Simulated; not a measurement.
# Br6Ta2, BLYP: a self-consistent calculation at fixed positions

Program: an electronic-structure code (development build), plane waves with its own PAW datasets. The cell is a known structure type with other elements put in, at an estimated volume. It was generated, and needn't be a real material.

## Input

Lengths are in Å, energies in eV and positions fractional. Keys for the starting density, mixing and convergence are left out.

```yaml
crystal:
  lattice:
    - [6.475919, 0.0, 0.0]
    - [-3.23796, 5.608318, 0.0]
    - [-3.23796, 1.869439, 6.208675]
  atoms:
    - { symbol: Br, position: [0.7321, 0.9209, 0.2391] }
    - { symbol: Br, position: [0.0791, 0.5721, 0.2391] }
    - { symbol: Br, position: [0.4279, 0.2679, 0.2391] }
    - { symbol: Br, position: [0.2679, 0.0791, 0.7609] }
    - { symbol: Br, position: [0.9209, 0.4279, 0.7609] }
    - { symbol: Br, position: [0.5721, 0.7321, 0.7609] }
    - { symbol: Ta, position: [0.3336, 0.6664, 0.0008] }
    - { symbol: Ta, position: [0.6664, 0.3336, 0.9992] }
kpoints:
  mp_grid: { grid: [4, 4, 3], shift: [0.5, 0.5, 0.5] }
magnetization:
  spin_polarized: false
scf:
  occupations: { method: gaussian, width: 0.1705 }
  lower_state_search: "off"
hamiltonian:
  pseudopotentials: { kind: paw }
  xc: blyp
basis:
  ecutwfc: 420
```

## Result

- Free energy: -36685.9713 eV per cell, -4585.7464 eV per atom (its zero depends on the PAW datasets)
- Energy extrapolated to zero smearing: -36685.9158 eV per cell
- Valence electrons: 68
- k-points at the start of the run: 24
- Spin: not polarised

Electrons near each atom are the smooth valence density's integral over a sphere (radii in Å: Br 1.40, Ta 1.40). The spheres may overlap, only waves up to 11 Å⁻¹ are summed, and the values aren't ionic charges.

| Atom | Electrons |
|---|---|
| Br 1 | 6.20 |
| Br 2 | 6.20 |
| Br 3 | 6.20 |
| Br 4 | 6.20 |
| Br 5 | 6.20 |
| Br 6 | 6.20 |
| Ta 7 | 11.18 |
| Ta 8 | 11.18 |

Long-wave Fourier components of the smooth valence density, as the integral over the cell of the density times exp(-iG·r), in electrons:

| h k l | d, Å | Re | Im |
|---|---|---|---|
| 0 0 1 | 6.209 | 23.8 | 0.00 |
| 0 1 0 | 5.370 | -11.5 | 0.00 |
| 1 0 0 | 5.370 | -11.5 | 0.00 |
| 1 -1 -1 | 5.370 | -11.5 | 0.00 |
| 0 1 1 | 4.804 | -10.3 | 0.00 |
| 1 0 -1 | 4.804 | -10.3 | 0.00 |
| 1 -1 0 | 4.804 | -10.3 | 0.00 |
| 0 1 -1 | 3.583 | -7.31 | 0.00 |
| 1 -1 -2 | 3.583 | -7.31 | 0.00 |
| 1 0 1 | 3.583 | -7.31 | 0.00 |
| 1 -2 -1 | 3.238 | 4.60 | 0.00 |
| 1 1 0 | 3.238 | 4.60 | 0.00 |
| 2 -1 -1 | 3.238 | 4.60 | 0.00 |
| 0 0 2 | 3.104 | -4.52 | 0.00 |

This state isn't known to be the ground state.
